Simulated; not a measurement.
# GeGa2, PBE: a self-consistent calculation at fixed positions

Program: an electronic-structure code (development build), plane waves with its own PAW datasets. The system is an isolated atom, molecule or cluster in a periodic box.

## Input

Lengths are in Å, energies in eV and positions fractional. Keys for the starting density, mixing and convergence are left out.

```yaml
crystal:
  lattice:
    - [13.568155, 0.0, 0.0]
    - [0.0, 13.568155, 0.0]
    - [0.0, 0.0, 13.568155]
  atoms:
    - { symbol: Ge, position: [0.5, 0.5, 0.5] }
    - { symbol: Ga, position: [0.500031859, 0.68392013, 0.545726151] }
    - { symbol: Ga, position: [0.340736374, 0.408012344, 0.545726151] }
kpoints:
  mp_grid: { grid: [1, 1, 1], shift: [0.0, 0.0, 0.0] }
magnetization:
  spin_polarized: false
scf:
  occupations: { method: fermi_dirac, width: 0.0344 }
  lower_state_search: "off"
hamiltonian:
  pseudopotentials: { kind: paw }
  xc: pbe
basis:
  ecutwfc: 420
```

## Result

- Free energy: -11856.0621 eV per cell, -3952.0207 eV per atom (its zero depends on the PAW datasets)
- Energy extrapolated to zero smearing: -11855.9980 eV per cell
- Valence electrons: 40
- k-points at the start of the run: 1
- Spin: not polarised

Electrons near each atom are the smooth valence density's integral over a sphere (radii in Å: Ge 1.40, Ga 1.40). The spheres may overlap, only waves up to 11 Å⁻¹ are summed, and the values aren't ionic charges.

| Atom | Electrons |
|---|---|
| Ge 1 | 12.66 |
| Ga 2 | 11.61 |
| Ga 3 | 11.61 |

Long-wave Fourier components of the smooth valence density, as its integral over the cell times exp(-iG·r), in electrons:

| h k l | d, Å | Re | Im |
|---|---|---|---|
| 0 0 1 | 13.568 | -38.0 | 7.16 |
| 0 1 0 | 13.568 | -29.4 | 4.63 |
| 1 0 0 | 13.568 | -33.2 | -10.6 |
| 0 1 1 | 9.594 | 26.8 | -8.67 |
| 0 1 -1 | 9.594 | 29.4 | -0.02 |
| 1 0 1 | 9.594 | 34.6 | 4.57 |
| 1 0 -1 | 9.594 | 28.7 | 15.3 |
| 1 1 0 | 9.594 | 18.3 | 1.02 |
| 1 -1 0 | 9.594 | 29.7 | 16.3 |
| 1 1 1 | 7.834 | -18.0 | 0.36 |
| 1 1 -1 | 7.834 | -17.4 | -2.28 |
| 1 -1 1 | 7.834 | -32.9 | -10.8 |
| 1 -1 -1 | 7.834 | -23.8 | -19.8 |
| 0 0 2 | 6.784 | 32.7 | -12.9 |

This state isn't known to be the ground state.
